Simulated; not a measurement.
# Ir3Ti, PBE: a self-consistent calculation at fixed positions

Program: an electronic-structure code (development build), plane waves with its own PAW datasets. The cell matches entry 1523588 of the Crystallography Open Database, at 0.974 times its volume per atom.

## Input

Lengths are in Å, energies in eV and positions fractional. Keys for the starting density, mixing and convergence are left out.

```yaml
crystal:
  lattice:
    - [3.811374, 0.0, 0.0]
    - [0.0, 3.811374, 0.0]
    - [0.0, 0.0, 3.811374]
  atoms:
    - { symbol: Ir, position: [0.0, 0.5, 0.5] }
    - { symbol: Ir, position: [0.5, 0.0, 0.5] }
    - { symbol: Ir, position: [0.5, 0.5, 0.0] }
    - { symbol: Ti, position: [0.0, 0.0, 0.0] }
kpoints:
  mp_grid: { grid: [5, 5, 5], shift: [0.0, 0.0, 0.0] }
magnetization:
  spin_polarized: false
scf:
  occupations: { method: fermi_dirac }
  lower_state_search: "off"
hamiltonian:
  pseudopotentials: { kind: paw }
  xc: pbe
basis:
  ecutwfc: 420
```

## Result

- Free energy: -38308.3991 eV per cell, -9577.0998 eV per atom (its zero depends on the PAW datasets)
- Energy extrapolated to zero smearing: -38308.3548 eV per cell
- Valence electrons: 63
- k-points at the start of the run: 10
- Spin: not polarised

Electrons near each atom are the smooth valence density's integral over a sphere (radii in Å: Ir 1.40, Ti 1.40). The spheres may overlap, only waves up to 11 Å⁻¹ are summed, and the values aren't ionic charges.

| Atom | Electrons |
|---|---|
| Ir 1 | 16.30 |
| Ir 2 | 16.30 |
| Ir 3 | 16.30 |
| Ti 4 | 11.41 |

Long-wave Fourier components of the smooth valence density, as its integral over the cell times exp(-iG·r), in electrons:

| h k l | d, Å | Re | Im |
|---|---|---|---|
| 0 0 1 | 3.811 | -3.41 | 0.00 |
| 0 1 0 | 3.811 | -3.41 | 0.00 |
| 1 0 0 | 3.811 | -3.41 | 0.00 |
| 0 1 1 | 2.695 | -2.21 | 0.00 |
| 0 1 -1 | 2.695 | -2.21 | 0.00 |
| 1 0 1 | 2.695 | -2.21 | 0.00 |
| 1 0 -1 | 2.695 | -2.21 | 0.00 |
| 1 1 0 | 2.695 | -2.21 | 0.00 |
| 1 -1 0 | 2.695 | -2.21 | 0.00 |
| 1 1 1 | 2.200 | 25.3 | 0.00 |
| 1 1 -1 | 2.200 | 25.3 | 0.00 |
| 1 -1 1 | 2.200 | 25.3 | 0.00 |
| 1 -1 -1 | 2.200 | 25.3 | 0.00 |
| 0 0 2 | 1.906 | 19.9 | 0.00 |

This state isn't known to be the ground state.
